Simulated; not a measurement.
# NSi, r2SCAN: a self-consistent calculation at fixed positions

Program: an electronic-structure code (development build), plane waves with its own PAW datasets. The cell is a known structure type with other elements put in, then strained and with its atoms displaced. It was generated, and needn't be a real material.

## Input

Lengths are in Å, energies in eV and positions fractional. Keys for the starting density, mixing and convergence are left out.

```yaml
crystal:
  lattice:
    - [-0.071495, 2.095073, 2.061478]
    - [2.052112, -0.02299, 2.012973]
    - [2.000808, 1.995264, 0.028314]
  atoms:
    - { symbol: "N", position: [0.484062, 0.514263, 0.499254] }
    - { symbol: Si, position: [0.00753, 0.995761, 0.993142] }
kpoints:
  mp_grid: { grid: [7, 7, 8], shift: [0.5, 0.5, 0.0] }
magnetization:
  spin_polarized: false
scf:
  occupations: { method: fermi_dirac }
  lower_state_search: "off"
hamiltonian:
  pseudopotentials: { kind: paw }
  xc: r2scan
basis:
  ecutwfc: 500
```

## Result

- Free energy: -1022.6757 eV per cell, -511.3379 eV per atom (its zero depends on the PAW datasets)
- Energy extrapolated to zero smearing: -1022.6642 eV per cell
- Valence electrons: 9
- k-points at the start of the run: 197
- Spin: not polarised

Electrons near each atom are the smooth valence density's integral over a sphere (radii in Å: N 1.02, Si 1.40). The spheres may overlap, only waves up to 11 Å⁻¹ are summed, and the values aren't ionic charges.

| Atom | Electrons |
|---|---|
| N 1 | 5.13 |
| Si 2 | 4.27 |

Long-wave Fourier components of the smooth valence density, as its integral over the cell times exp(-iG·r), in electrons:

| h k l | d, Å | Re | Im |
|---|---|---|---|
| 1 0 0 | 2.447 | -2.31 | -0.29 |
| 0 1 0 | 2.371 | -2.30 | 0.25 |
| 1 1 1 | 2.338 | -2.30 | -0.03 |
| 0 0 1 | 2.295 | -2.28 | 0.00 |
| 0 1 1 | 2.059 | 2.34 | -0.20 |
| 1 0 1 | 2.053 | 2.31 | 0.24 |
| 1 1 0 | 2.022 | 2.25 | 0.02 |
| 1 -1 0 | 1.499 | 0.84 | 0.22 |
| 2 1 1 | 1.468 | 0.76 | 0.12 |
| 1 0 -1 | 1.449 | 0.70 | 0.10 |
| 1 2 1 | 1.437 | 0.67 | -0.07 |
| 0 1 -1 | 1.415 | 0.61 | -0.07 |
| 1 1 2 | 1.413 | 0.61 | 0.00 |
| 2 0 1 | 1.272 | -0.69 | -0.11 |

This state isn't known to be the ground state.
